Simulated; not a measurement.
# Sm4Tl4, PBE +U: a self-consistent calculation at fixed positions

Program: an electronic-structure code (development build), plane waves with its own PAW datasets. The cell matches entry 1539749 of the Crystallography Open Database, at 0.979 times its volume per atom.

## Input

Lengths are in Å, energies in eV and positions fractional. Keys for the starting density, mixing and convergence are left out.

```yaml
crystal:
  lattice:
    - [5.02094726, 0.0, 0.0]
    - [0.0, 10.04189451, 0.0]
    - [0.0, 0.0, 4.29118727]
  atoms:
    - { symbol: Sm, position: [0.5, 0.25, 0.0] }
    - { symbol: Sm, position: [0.5, 0.75, 0.0] }
    - { symbol: Tl, position: [0.0, 0.25, 0.5] }
    - { symbol: Tl, position: [0.0, 0.75, 0.5] }
    - { symbol: Tl, position: [0.5, 0.0, 0.5] }
    - { symbol: Tl, position: [0.5, 0.5, 0.5] }
    - { symbol: Sm, position: [0.0, 0.0, 0.0] }
    - { symbol: Sm, position: [0.0, 0.5, 0.0] }
kpoints:
  mp_grid: { grid: [4, 2, 4], shift: [0.5, 0.0, 0.5] }
magnetization:
  spin_polarized: true
scf:
  occupations: { method: fermi_dirac }
hamiltonian:
  pseudopotentials: { kind: paw }
  xc: pbe
  hubbard:
    projectors: all-electron-ortho-atomic
    sites: [{ species: Sm, l: f, u_eff: 4.18 }]
basis:
  ecutwfc: 420
```

## Result

- Free energy: -78755.0250 eV per cell, -9844.3781 eV per atom (its zero depends on the PAW datasets)
- Energy extrapolated to zero smearing: -78754.9062 eV per cell
- Valence electrons: 116
- k-points at the start of the run: 16 (the crystal's symmetry wasn't imposed)
- Spin: collinear
- Total spin moment of the cell: about 25.5 μB

Electrons near each atom are the smooth valence density's integral over a sphere (radii in Å: Sm 1.40, Tl 1.40). The spheres may overlap, only waves up to 11 Å⁻¹ are summed, and the values aren't ionic charges. The spin moments are the program's own, from other spheres that don't overlap.

| Atom | Electrons | Spin moment, μB |
|---|---|---|
| Sm 1 | 13.89 | 5.96 |
| Sm 2 | 13.89 | 5.96 |
| Tl 3 | 11.42 | 0.08 |
| Tl 4 | 11.42 | 0.08 |
| Tl 5 | 11.42 | 0.08 |
| Tl 6 | 11.42 | 0.08 |
| Sm 7 | 13.89 | 5.96 |
| Sm 8 | 13.89 | 5.96 |

Long-wave Fourier components of the smooth valence density, as its integral over the cell times exp(-iG·r), in electrons:

| h k l | d, Å | Re | Im |
|---|---|---|---|
| 0 0 1 | 4.291 | 8.61 | 0.00 |
| 1 2 0 | 3.550 | 7.94 | 0.00 |
| 1 -2 0 | 3.550 | 7.94 | 0.00 |
| 1 2 1 | 2.736 | 56.8 | 0.00 |
| 1 2 -1 | 2.736 | 56.8 | 0.00 |
| 1 -2 1 | 2.736 | 56.8 | 0.00 |
| 1 -2 -1 | 2.736 | 56.8 | 0.00 |
| 2 0 0 | 2.510 | 51.3 | 0.00 |
| 0 4 0 | 2.510 | 51.4 | 0.00 |
| 2 2 0 | 2.245 | -0.04 | 0.00 |
| 2 -2 0 | 2.245 | 0.04 | 0.00 |
| 1 4 0 | 2.245 | -0.04 | 0.00 |
| 1 -4 0 | 2.245 | 0.04 | 0.00 |
| 2 0 1 | 2.167 | 6.94 | 0.00 |

This state isn't known to be the ground state. An open f shell has many self-consistent states, and a run often ends in a higher one.
